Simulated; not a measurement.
# Br4PdRb2, PBE: a self-consistent calculation at fixed positions

Program: an electronic-structure code (development build), plane waves with its own PAW datasets. The cell is a known structure type with other elements put in, then strained and with its atoms displaced. It was generated, and needn't be a real material.

## Input

Lengths are in Å, energies in eV and positions fractional. Keys for the starting density, mixing and convergence are left out.

```yaml
crystal:
  lattice:
    - [7.542919, 0.001362, 0.013548]
    - [0.001362, 7.551398, 0.005509]
    - [0.007879, 0.003204, 4.401614]
  atoms:
    - { symbol: Br, position: [0.228985, 0.228623, 0.98815] }
    - { symbol: Br, position: [0.776579, 0.218032, 0.994092] }
    - { symbol: Br, position: [0.783115, 0.765012, 0.006581] }
    - { symbol: Br, position: [0.224405, 0.766566, 0.970103] }
    - { symbol: Pd, position: [0.998845, 0.988142, 0.986722] }
    - { symbol: Rb, position: [0.481979, 0.988597, 0.529403] }
    - { symbol: Rb, position: [0.014172, 0.487964, 0.488648] }
kpoints:
  mp_grid: { grid: [3, 3, 4], shift: [0.5, 0.5, 0.0] }
magnetization:
  spin_polarized: false
scf:
  occupations: { method: fermi_dirac }
  lower_state_search: "off"
hamiltonian:
  pseudopotentials: { kind: paw }
  xc: pbe
basis:
  ecutwfc: 420
```

## Result

- Free energy: -24648.4085 eV per cell, -3521.2012 eV per atom (its zero depends on the PAW datasets)
- Energy extrapolated to zero smearing: -24648.4082 eV per cell
- Valence electrons: 64
- k-points at the start of the run: 19
- Spin: not polarised

Electrons near each atom are the smooth valence density's integral over a sphere (radii in Å: Br 1.40, Pd 1.40, Rb 1.40). The spheres may overlap, only waves up to 11 Å⁻¹ are summed, and the values aren't ionic charges.

| Atom | Electrons |
|---|---|
| Br 1 | 6.12 |
| Br 2 | 6.14 |
| Br 3 | 6.18 |
| Br 4 | 6.17 |
| Pd 5 | 17.42 |
| Rb 6 | 7.46 |
| Rb 7 | 7.46 |

Long-wave Fourier components of the smooth valence density, as its integral over the cell times exp(-iG·r), in electrons:

| h k l | d, Å | Re | Im |
|---|---|---|---|
| 0 1 0 | 7.551 | 19.9 | 1.30 |
| 1 0 0 | 7.543 | 20.8 | -1.51 |
| 1 1 0 | 5.338 | 2.45 | 0.80 |
| 1 -1 0 | 5.336 | 2.54 | -0.32 |
| 0 0 1 | 4.402 | 21.1 | 3.08 |
| 1 0 1 | 3.808 | 17.1 | 1.07 |
| 0 1 1 | 3.805 | 15.3 | 3.65 |
| 0 1 -1 | 3.800 | 15.9 | -1.58 |
| 1 0 -1 | 3.796 | 14.8 | 1.24 |
| 0 2 0 | 3.776 | 8.27 | 2.51 |
| 2 0 0 | 3.771 | 8.61 | 1.08 |
| 1 1 1 | 3.402 | 22.3 | 3.45 |
| 1 -1 1 | 3.398 | 22.6 | -1.62 |
| 1 -1 -1 | 3.393 | 22.0 | -1.34 |

This state isn't known to be the ground state.
